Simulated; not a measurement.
# Lu2Br2F2, r2SCAN: a self-consistent calculation at fixed positions

Program: an electronic-structure code (development build), plane waves with its own PAW datasets. The cell is a known structure type with other elements put in, then strained and with its atoms displaced. It was generated, and needn't be a real material.

## Input

Lengths are in Å, energies in eV and positions fractional. Keys for the starting density, mixing and convergence are left out.

```yaml
crystal:
  lattice:
    - [3.872777, 0.00041, -0.001087]
    - [0.00041, 3.872598, 0.000263]
    - [-0.002413, 0.000584, 8.596075]
  atoms:
    - { symbol: Lu, position: [0.75511, 0.748045, 0.369138] }
    - { symbol: Lu, position: [0.2755, 0.255351, 0.625343] }
    - { symbol: Br, position: [0.242721, 0.244548, 0.178828] }
    - { symbol: Br, position: [0.751398, 0.747427, 0.834945] }
    - { symbol: F, position: [0.748351, 0.261349, 0.499797] }
    - { symbol: F, position: [0.289053, 0.761951, 0.509817] }
kpoints:
  mp_grid: { grid: [5, 5, 2], shift: [0.0, 0.0, 0.0] }
magnetization:
  spin_polarized: false
scf:
  occupations: { method: fermi_dirac }
  lower_state_search: "off"
hamiltonian:
  pseudopotentials: { kind: paw }
  xc: r2scan
basis:
  ecutwfc: 500
```

## Result

- Free energy: -36699.3572 eV per cell, -6116.5595 eV per atom (its zero depends on the PAW datasets)
- Energy extrapolated to zero smearing: -36699.2680 eV per cell
- Valence electrons: 78
- k-points at the start of the run: 26
- Spin: not polarised

Electrons near each atom are the smooth valence density's integral over a sphere (radii in Å: Lu 1.40, Br 1.40, F 0.96). The spheres may overlap, only waves up to 11 Å⁻¹ are summed, and the values aren't ionic charges.

| Atom | Electrons |
|---|---|
| Lu 1 | 22.96 |
| Lu 2 | 23.01 |
| Br 3 | 6.06 |
| Br 4 | 6.04 |
| F 5 | 6.85 |
| F 6 | 6.85 |

Long-wave Fourier components of the smooth valence density, as its integral over the cell times exp(-iG·r), in electrons:

| h k l | d, Å | Re | Im |
|---|---|---|---|
| 0 0 1 | 8.596 | -40.0 | -0.41 |
| 0 0 2 | 4.298 | 5.70 | -0.32 |
| 1 0 0 | 3.873 | -3.79 | 0.43 |
| 0 1 0 | 3.873 | -0.81 | 0.04 |
| 1 0 -1 | 3.532 | -17.3 | 3.19 |
| 0 1 1 | 3.531 | 20.6 | 0.35 |
| 0 1 -1 | 3.531 | -19.4 | 1.16 |
| 1 0 1 | 3.530 | 23.8 | -2.35 |
| 1 0 -2 | 2.878 | 36.7 | -3.91 |
| 0 1 2 | 2.877 | -37.0 | -0.65 |
| 0 1 -2 | 2.877 | 37.0 | -1.03 |
| 1 0 2 | 2.876 | -39.5 | 2.69 |
| 0 0 3 | 2.865 | 9.15 | 2.92 |
| 1 1 0 | 2.739 | -27.1 | 1.33 |

This state isn't known to be the ground state.
